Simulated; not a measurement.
# S2Ti2F2, PBE: a self-consistent calculation at fixed positions

Program: an electronic-structure code (development build), plane waves with its own PAW datasets. The cell is a known structure type with other elements put in, then strained and with its atoms displaced. It was generated, and needn't be a real material.

## Input

Lengths are in Å, energies in eV and positions fractional. Keys for the starting density, mixing and convergence are left out.

```yaml
crystal:
  lattice:
    - [3.636075, -0.05573, 0.008336]
    - [-0.05573, 3.397737, 0.037455]
    - [0.014583, 0.065528, 6.445734]
  atoms:
    - { symbol: S, position: [0.270946, 0.247682, 0.647041] }
    - { symbol: S, position: [0.783638, 0.807074, 0.319046] }
    - { symbol: Ti, position: [0.300832, 0.171794, 0.23518] }
    - { symbol: Ti, position: [0.723967, 0.814722, 0.758822] }
    - { symbol: F, position: [0.741191, 0.260776, 0.003707] }
    - { symbol: F, position: [0.248567, 0.762396, 0.980633] }
kpoints:
  mp_grid: { grid: [5, 5, 3], shift: [0.5, 0.0, 0.5] }
magnetization:
  spin_polarized: false
scf:
  occupations: { method: fermi_dirac }
  lower_state_search: "off"
hamiltonian:
  pseudopotentials: { kind: paw }
  xc: pbe
basis:
  ecutwfc: 420
```

## Result

- Free energy: -8425.2218 eV per cell, -1404.2036 eV per atom (its zero depends on the PAW datasets)
- Energy extrapolated to zero smearing: -8425.1107 eV per cell
- Valence electrons: 50
- k-points at the start of the run: 38
- Spin: not polarised

Electrons near each atom are the smooth valence density's integral over a sphere (radii in Å: S 1.32, Ti 1.40, F 0.96). The spheres may overlap, only waves up to 11 Å⁻¹ are summed, and the values aren't ionic charges.

| Atom | Electrons |
|---|---|
| S 1 | 5.47 |
| S 2 | 5.57 |
| Ti 3 | 11.03 |
| Ti 4 | 10.77 |
| F 5 | 6.72 |
| F 6 | 6.72 |

Long-wave Fourier components of the smooth valence density, as its integral over the cell times exp(-iG·r), in electrons:

| h k l | d, Å | Re | Im |
|---|---|---|---|
| 0 0 1 | 6.445 | 9.55 | 0.11 |
| 1 0 0 | 3.635 | -3.99 | 0.24 |
| 0 1 0 | 3.396 | 8.20 | 0.05 |
| 0 0 2 | 3.222 | -6.80 | -0.04 |
| 1 0 1 | 3.173 | -9.38 | 0.58 |
| 1 0 -1 | 3.159 | 8.28 | 0.05 |
| 0 1 1 | 3.031 | -9.30 | -1.06 |
| 0 1 -1 | 2.978 | 9.38 | 1.63 |
| 1 -1 0 | 2.522 | 3.26 | -2.18 |
| 1 1 0 | 2.443 | -5.25 | 1.12 |
| 1 0 2 | 2.417 | -0.62 | 0.00 |
| 1 0 -2 | 2.405 | 5.55 | -1.51 |
| 0 1 2 | 2.363 | -10.9 | -0.66 |
| 1 -1 -1 | 2.358 | -3.23 | -1.42 |

This state isn't known to be the ground state.
